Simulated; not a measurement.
# Sb4V2, PBE: a self-consistent calculation at fixed positions

Program: an electronic-structure code (development build), plane waves with its own PAW datasets. The cell matches entry 8100157 of the Crystallography Open Database, at 1.033 times its volume per atom.

## Input

Lengths are in Å, energies in eV and positions fractional. Keys for the starting density, mixing and convergence are left out.

```yaml
crystal:
  lattice:
    - [-3.312177, 3.312177, 2.84864]
    - [3.312177, -3.312177, 2.84864]
    - [3.312177, 3.312177, -2.84864]
  atoms:
    - { symbol: Sb, position: [0.65568, 0.15568, 0.81136] }
    - { symbol: Sb, position: [0.15568, 0.34432, 0.5] }
    - { symbol: Sb, position: [0.34432, 0.84432, 0.18864] }
    - { symbol: Sb, position: [0.84432, 0.65568, 0.5] }
    - { symbol: V, position: [0.25, 0.25, 0.0] }
    - { symbol: V, position: [0.75, 0.75, 0.0] }
kpoints:
  mp_grid: { grid: [4, 4, 4], shift: [0.0, 0.0, 0.0] }
magnetization:
  spin_polarized: false
scf:
  occupations: { method: fermi_dirac, width: 0.0593 }
  lower_state_search: "off"
hamiltonian:
  pseudopotentials: { kind: paw }
  xc: pbe
basis:
  ecutwfc: 420
```

## Result

- Free energy: -31763.1346 eV per cell, -5293.8558 eV per atom (its zero depends on the PAW datasets)
- Energy extrapolated to zero smearing: -31763.1026 eV per cell
- Valence electrons: 86
- k-points at the start of the run: 13
- Spin: not polarised

Electrons near each atom are the smooth valence density's integral over a sphere (radii in Å: Sb 1.40, V 1.40). The spheres may overlap, only waves up to 11 Å⁻¹ are summed, and the values aren't ionic charges.

| Atom | Electrons |
|---|---|
| Sb 1 | 13.14 |
| Sb 2 | 13.14 |
| Sb 3 | 13.14 |
| Sb 4 | 13.14 |
| V 5 | 12.12 |
| V 6 | 12.12 |

Long-wave Fourier components of the smooth valence density, as its integral over the cell times exp(-iG·r), in electrons:

| h k l | d, Å | Re | Im |
|---|---|---|---|
| 0 0 1 | 4.684 | 6.61 | 0.00 |
| 1 -1 0 | 4.684 | 6.61 | 0.00 |
| 1 -1 1 | 3.312 | 3.48 | 0.00 |
| 1 -1 -1 | 3.312 | 3.48 | 0.00 |
| 1 1 -1 | 2.849 | 17.9 | 0.00 |
| 0 1 1 | 2.628 | 24.2 | 0.00 |
| 0 1 -2 | 2.628 | -24.2 | 0.00 |
| 1 0 1 | 2.628 | -24.2 | 0.00 |
| 1 0 -2 | 2.628 | 24.2 | 0.00 |
| 1 -2 1 | 2.628 | 24.2 | 0.00 |
| 2 -1 0 | 2.628 | 24.2 | 0.00 |
| 2 -1 -1 | 2.628 | -24.2 | 0.00 |
| 1 -2 0 | 2.628 | -24.2 | 0.00 |
| 1 1 0 | 2.434 | -23.0 | 0.00 |

This state isn't known to be the ground state.
